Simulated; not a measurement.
# Zr2Te2B2, PBEsol: a self-consistent calculation at fixed positions

Program: an electronic-structure code (development build), plane waves with its own PAW datasets. The cell is a known structure type with other elements put in, then strained and with its atoms displaced. It was generated, and needn't be a real material.

## Input

Lengths are in Å, energies in eV and positions fractional. Keys for the starting density, mixing and convergence are left out.

```yaml
crystal:
  lattice:
    - [3.483176, -0.00263, 0.004439]
    - [-0.00263, 3.492945, 0.003969]
    - [0.011414, 0.010207, 8.908]
  atoms:
    - { symbol: Zr, position: [0.290646, 0.268266, 0.718684] }
    - { symbol: Zr, position: [0.714971, 0.7575, 0.269033] }
    - { symbol: Te, position: [0.269937, 0.286354, 0.139262] }
    - { symbol: Te, position: [0.714845, 0.760428, 0.852812] }
    - { symbol: B, position: [0.765375, 0.23936, 0.519665] }
    - { symbol: B, position: [0.233819, 0.747504, 0.498834] }
kpoints:
  mp_grid: { grid: [5, 5, 2], shift: [0.0, 0.5, 0.5] }
magnetization:
  spin_polarized: false
scf:
  occupations: { method: fermi_dirac }
  lower_state_search: "off"
hamiltonian:
  pseudopotentials: { kind: paw }
  xc: pbesol
basis:
  ecutwfc: 420
```

## Result

- Free energy: -22364.6215 eV per cell, -3727.4369 eV per atom (its zero depends on the PAW datasets)
- Energy extrapolated to zero smearing: -22364.5662 eV per cell
- Valence electrons: 62
- k-points at the start of the run: 25
- Spin: not polarised

Electrons near each atom are the smooth valence density's integral over a sphere (radii in Å: Zr 1.40, Te 1.40, B 1.15). The spheres may overlap, only waves up to 11 Å⁻¹ are summed, and the values aren't ionic charges.

| Atom | Electrons |
|---|---|
| Zr 1 | 10.40 |
| Zr 2 | 10.28 |
| Te 3 | 14.48 |
| Te 4 | 14.46 |
| B 5 | 2.35 |
| B 6 | 2.32 |

Long-wave Fourier components of the smooth valence density, as its integral over the cell times exp(-iG·r), in electrons:

| h k l | d, Å | Re | Im |
|---|---|---|---|
| 0 0 1 | 8.908 | 9.54 | 0.65 |
| 0 0 2 | 4.454 | -17.5 | -2.02 |
| 0 1 0 | 3.493 | -2.11 | 0.26 |
| 1 0 0 | 3.483 | -6.65 | -0.16 |
| 0 1 1 | 3.254 | -3.64 | 1.51 |
| 0 1 -1 | 3.249 | 1.57 | -1.01 |
| 1 0 1 | 3.247 | -5.28 | -0.98 |
| 1 0 -1 | 3.241 | 1.41 | 1.02 |
| 0 0 3 | 2.969 | -13.8 | -0.19 |
| 0 1 2 | 2.752 | -19.6 | 1.68 |
| 1 0 2 | 2.747 | -16.1 | -1.63 |
| 0 1 -2 | 2.745 | 20.8 | -3.90 |
| 1 0 -2 | 2.740 | 22.8 | -0.57 |
| 1 -1 0 | 2.468 | 22.3 | 3.60 |

This state isn't known to be the ground state.
